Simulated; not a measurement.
# Pd3Te3Dy3, PBE: a self-consistent calculation at fixed positions

Program: an electronic-structure code (development build), plane waves with its own PAW datasets. The cell is disordered. It was generated, and needn't be a real material.

## Input

Lengths are in Å, energies in eV and positions fractional. Keys for the starting density, mixing and convergence are left out.

```yaml
crystal:
  lattice:
    - [5.841517, -0.356111, 0.860907]
    - [-0.605643, 5.965763, -0.197891]
    - [0.197034, -0.422378, 6.142142]
  atoms:
    - { symbol: Pd, position: [0.352854, 0.337654, 0.664882] }
    - { symbol: Pd, position: [0.479558, 0.917508, 0.240846] }
    - { symbol: Pd, position: [0.274851, 0.527582, 0.077833] }
    - { symbol: Te, position: [0.74066, 0.315435, 0.266092] }
    - { symbol: Te, position: [0.087094, 0.098257, 0.066787] }
    - { symbol: Te, position: [0.857495, 0.219985, 0.638145] }
    - { symbol: Dy, position: [0.955036, 0.774189, 0.4132] }
    - { symbol: Dy, position: [0.787875, 0.642024, 0.926289] }
    - { symbol: Dy, position: [0.382104, 0.843999, 0.719711] }
kpoints:
  mp_grid: { grid: [3, 3, 3], shift: [0.5, 0.5, 0.5] }
magnetization:
  spin_polarized: false
scf:
  occupations: { method: fermi_dirac }
  lower_state_search: "off"
hamiltonian:
  pseudopotentials: { kind: paw }
  xc: pbe
basis:
  ecutwfc: 420
```

## Result

- Free energy: -73666.3691 eV per cell, -8185.1521 eV per atom (its zero depends on the PAW datasets)
- Energy extrapolated to zero smearing: -73665.2224 eV per cell
- Valence electrons: 162
- k-points at the start of the run: 14
- Spin: not polarised

Electrons near each atom are the smooth valence density's integral over a sphere (radii in Å: Pd 1.40, Te 1.40, Dy 1.40). The spheres may overlap, only waves up to 11 Å⁻¹ are summed, and the values aren't ionic charges.

| Atom | Electrons |
|---|---|
| Pd 1 | 17.18 |
| Pd 2 | 17.31 |
| Pd 3 | 17.35 |
| Te 4 | 14.32 |
| Te 5 | 14.31 |
| Te 6 | 14.23 |
| Dy 7 | 18.05 |
| Dy 8 | 18.03 |
| Dy 9 | 17.96 |

Long-wave Fourier components of the smooth valence density, as its integral over the cell times exp(-iG·r), in electrons:

| h k l | d, Å | Re | Im |
|---|---|---|---|
| 0 0 1 | 6.040 | 6.63 | -2.72 |
| 0 1 0 | 5.901 | -0.64 | 8.32 |
| 1 0 0 | 5.753 | -0.76 | -3.58 |
| 1 0 1 | 4.564 | 8.47 | -15.7 |
| 1 -1 0 | 4.465 | -4.82 | 0.38 |
| 0 1 -1 | 4.393 | -16.7 | 13.7 |
| 0 1 1 | 4.067 | -8.03 | -0.40 |
| 1 -1 1 | 3.963 | 9.97 | 20.3 |
| 1 0 -1 | 3.857 | -9.95 | -0.64 |
| 1 1 0 | 3.843 | 0.52 | -8.26 |
| 1 1 1 | 3.337 | -0.57 | -17.8 |
| 1 -1 -1 | 3.306 | 15.3 | -1.78 |
| 1 1 -1 | 3.156 | -14.1 | -12.1 |
| 0 0 2 | 3.020 | -13.6 | -18.9 |

This state isn't known to be the ground state.
